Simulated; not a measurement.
# Se4Cm2, r2SCAN +U: a self-consistent calculation at fixed positions

Program: an electronic-structure code (development build), plane waves with its own PAW datasets. The cell is strained, with displaced atoms. It was generated, and needn't be a real material.

## Input

Lengths are in Å, energies in eV and positions fractional. Keys for the starting density, mixing and convergence are left out.

```yaml
crystal:
  lattice:
    - [4.062021, 0.046366, 0.001644]
    - [0.046366, 4.000827, 0.093994]
    - [0.003359, 0.192049, 8.400617]
  atoms:
    - { symbol: Se, position: [0.032204, 0.00027, 0.994935] }
    - { symbol: Se, position: [0.491252, 0.420009, 0.019821] }
    - { symbol: Se, position: [0.611108, 0.008439, 0.607431] }
    - { symbol: Se, position: [0.011862, 0.466756, 0.397106] }
    - { symbol: Cm, position: [0.58826, 0.976695, 0.24224] }
    - { symbol: Cm, position: [0.933776, 0.513134, 0.733567] }
kpoints:
  mp_grid: { grid: [5, 5, 2], shift: [0.0, 0.0, 0.5] }
magnetization:
  spin_polarized: true
scf:
  occupations: { method: fermi_dirac, width: 0.0302 }
hamiltonian:
  pseudopotentials: { kind: paw }
  xc: r2scan
  hubbard: { projectors: atomic, sites: [{ species: Cm, l: f, u_eff: 4.42 }] }
basis:
  ecutwfc: 500
```

## Result

- Free energy: -54317.7894 eV per cell, -9052.9649 eV per atom (its zero depends on the PAW datasets)
- Energy extrapolated to zero smearing: -54317.7885 eV per cell
- Valence electrons: 100
- k-points at the start of the run: 25
- Spin: collinear
- Total spin moment of the cell: about 14.0 μB

Electrons near each atom are the smooth valence density's integral over a sphere (radii in Å: Se 1.40, Cm 1.40). The spheres may overlap, only waves up to 11 Å⁻¹ are summed, and the values aren't ionic charges. The spin moments are the program's own, from other spheres that don't overlap.

| Atom | Electrons | Spin moment, μB |
|---|---|---|
| Se 1 | 15.19 | -0.03 |
| Se 2 | 15.25 | -0.03 |
| Se 3 | 15.32 | -0.09 |
| Se 4 | 15.14 | -0.10 |
| Cm 5 | 15.42 | 6.63 |
| Cm 6 | 15.44 | 6.63 |

Long-wave Fourier components of the smooth valence density, as its integral over the cell times exp(-iG·r), in electrons:

| h k l | d, Å | Re | Im |
|---|---|---|---|
| 0 0 1 | 8.394 | 5.22 | -1.14 |
| 0 0 2 | 4.197 | 7.11 | -6.34 |
| 1 0 0 | 4.061 | 3.53 | 15.5 |
| 0 1 0 | 3.997 | 1.77 | -6.66 |
| 0 1 1 | 3.675 | 2.21 | -9.21 |
| 1 0 -1 | 3.656 | -0.01 | -17.3 |
| 1 0 1 | 3.656 | -8.25 | -0.09 |
| 0 1 -1 | 3.545 | 4.39 | 2.25 |
| 0 1 2 | 2.964 | 1.56 | -24.8 |
| 1 0 -2 | 2.918 | -8.07 | -30.7 |
| 1 0 2 | 2.918 | 9.58 | 10.7 |
| 1 1 0 | 2.882 | -16.0 | 9.98 |
| 0 1 -2 | 2.830 | 0.35 | 8.70 |
| 1 -1 0 | 2.817 | -13.4 | 4.10 |

This state isn't known to be the ground state. An open f shell has many self-consistent states, and a run often ends in a higher one.
